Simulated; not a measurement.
# Os4, r2SCAN: a self-consistent calculation at fixed positions

Program: an electronic-structure code (development build), plane waves with its own PAW datasets. The cell is strained, with displaced atoms. It was generated, and needn't be a real material.

## Input

Lengths are in Å, energies in eV and positions fractional. Keys for the starting density, mixing and convergence are left out.

```yaml
crystal:
  lattice:
    - [4.019002, 2.312283, -0.22875]
    - [-1.370134, 2.365053, -0.001939]
    - [-0.179072, -0.106923, 4.478129]
  atoms:
    - { symbol: Os, position: [0.172033, 0.547486, 0.216342] }
    - { symbol: Os, position: [0.674438, 0.840468, 0.247053] }
    - { symbol: Os, position: [0.326916, 0.016733, 0.765827] }
    - { symbol: Os, position: [0.81395, 0.38559, 0.799811] }
kpoints:
  mp_grid: { grid: [4, 7, 4], shift: [0.0, 0.5, 0.0] }
magnetization:
  spin_polarized: false
scf:
  occupations: { method: fermi_dirac }
  lower_state_search: "off"
hamiltonian:
  pseudopotentials: { kind: paw }
  xc: r2scan
basis:
  ecutwfc: 500
```

## Result

- Free energy: -45588.1189 eV per cell, -11397.0297 eV per atom (its zero depends on the PAW datasets)
- Energy extrapolated to zero smearing: -45588.0695 eV per cell
- Valence electrons: 64
- k-points at the start of the run: 58
- Spin: not polarised

Electrons near each atom are the smooth valence density's integral over a sphere (radii in Å: Os 1.40). The spheres may overlap, only waves up to 11 Å⁻¹ are summed, and the values aren't ionic charges.

| Atom | Electrons |
|---|---|
| Os 1 | 15.41 |
| Os 2 | 15.36 |
| Os 3 | 15.26 |
| Os 4 | 15.40 |

Long-wave Fourier components of the smooth valence density, as its integral over the cell times exp(-iG·r), in electrons:

| h k l | d, Å | Re | Im |
|---|---|---|---|
| 1 0 0 | 4.621 | -0.75 | 0.52 |
| 0 0 1 | 4.462 | 7.80 | -0.38 |
| 1 0 -1 | 3.376 | 1.33 | 1.23 |
| 1 0 1 | 3.067 | 1.83 | -0.62 |
| 0 1 0 | 2.733 | -1.47 | 3.07 |
| 1 -1 0 | 2.356 | -9.87 | 1.35 |
| 1 1 0 | 2.349 | -9.53 | -4.73 |
| 0 1 -1 | 2.333 | -14.5 | -5.34 |
| 0 1 1 | 2.329 | 10.2 | 3.54 |
| 2 0 0 | 2.311 | -15.6 | -0.65 |
| 0 0 2 | 2.231 | -22.7 | 2.06 |
| 2 0 -1 | 2.137 | 15.5 | 1.21 |
| 1 -1 -1 | 2.125 | -19.0 | 5.53 |
| 1 1 -1 | 2.123 | -15.9 | -6.21 |

This state isn't known to be the ground state.
